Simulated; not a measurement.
# AuB3, PBE: a self-consistent calculation at fixed positions

Program: an electronic-structure code (development build), plane waves with its own PAW datasets. The cell is a known structure type with other elements put in, at an estimated volume. It was generated, and needn't be a real material.

## Input

Lengths are in Å, energies in eV and positions fractional. Keys for the starting density, mixing and convergence are left out.

```yaml
crystal:
  lattice:
    - [3.577934, 0.0, 0.0]
    - [0.026536, 3.577836, 0.0]
    - [0.026536, 0.026341, 3.577738]
  atoms:
    - { symbol: Au, position: [0.0, 0.0, 0.0] }
    - { symbol: B, position: [0.5, 0.275, 0.725] }
    - { symbol: B, position: [0.725, 0.5, 0.275] }
    - { symbol: B, position: [0.275, 0.725, 0.5] }
kpoints:
  mp_grid: { grid: [5, 5, 5], shift: [0.0, 0.0, 0.0] }
magnetization:
  spin_polarized: false
scf:
  occupations: { method: fermi_dirac }
  lower_state_search: "off"
hamiltonian:
  pseudopotentials: { kind: paw }
  xc: pbe
basis:
  ecutwfc: 420
```

## Result

- Free energy: -13612.2786 eV per cell, -3403.0696 eV per atom (its zero depends on the PAW datasets)
- Energy extrapolated to zero smearing: -13612.2487 eV per cell
- Valence electrons: 28
- k-points at the start of the run: 19
- Spin: not polarised

Electrons near each atom are the smooth valence density's integral over a sphere (radii in Å: Au 1.40, B 1.15). The spheres may overlap, only waves up to 11 Å⁻¹ are summed, and the values aren't ionic charges.

| Atom | Electrons |
|---|---|
| Au 1 | 18.12 |
| B 2 | 2.65 |
| B 3 | 2.65 |
| B 4 | 2.65 |

Long-wave Fourier components of the smooth valence density, as its integral over the cell times exp(-iG·r), in electrons:

| h k l | d, Å | Re | Im |
|---|---|---|---|
| 0 0 1 | 3.578 | 11.1 | 0.00 |
| 0 1 0 | 3.578 | 11.1 | 0.00 |
| 1 0 0 | 3.578 | 11.1 | 0.00 |
| 0 1 1 | 2.539 | 11.0 | 0.00 |
| 1 0 1 | 2.539 | 11.0 | 0.00 |
| 1 1 0 | 2.539 | 11.0 | 0.00 |
| 0 1 -1 | 2.521 | 9.15 | -1.49 |
| 1 0 -1 | 2.521 | 9.15 | 1.49 |
| 1 -1 0 | 2.521 | 9.15 | -1.49 |
| 1 1 1 | 2.081 | 5.96 | 0.00 |
| 1 1 -1 | 2.061 | 7.76 | 0.00 |
| 1 -1 1 | 2.061 | 7.76 | 0.00 |
| 1 -1 -1 | 2.061 | 7.76 | 0.00 |
| 0 0 2 | 1.789 | 5.51 | 0.00 |

This state isn't known to be the ground state.
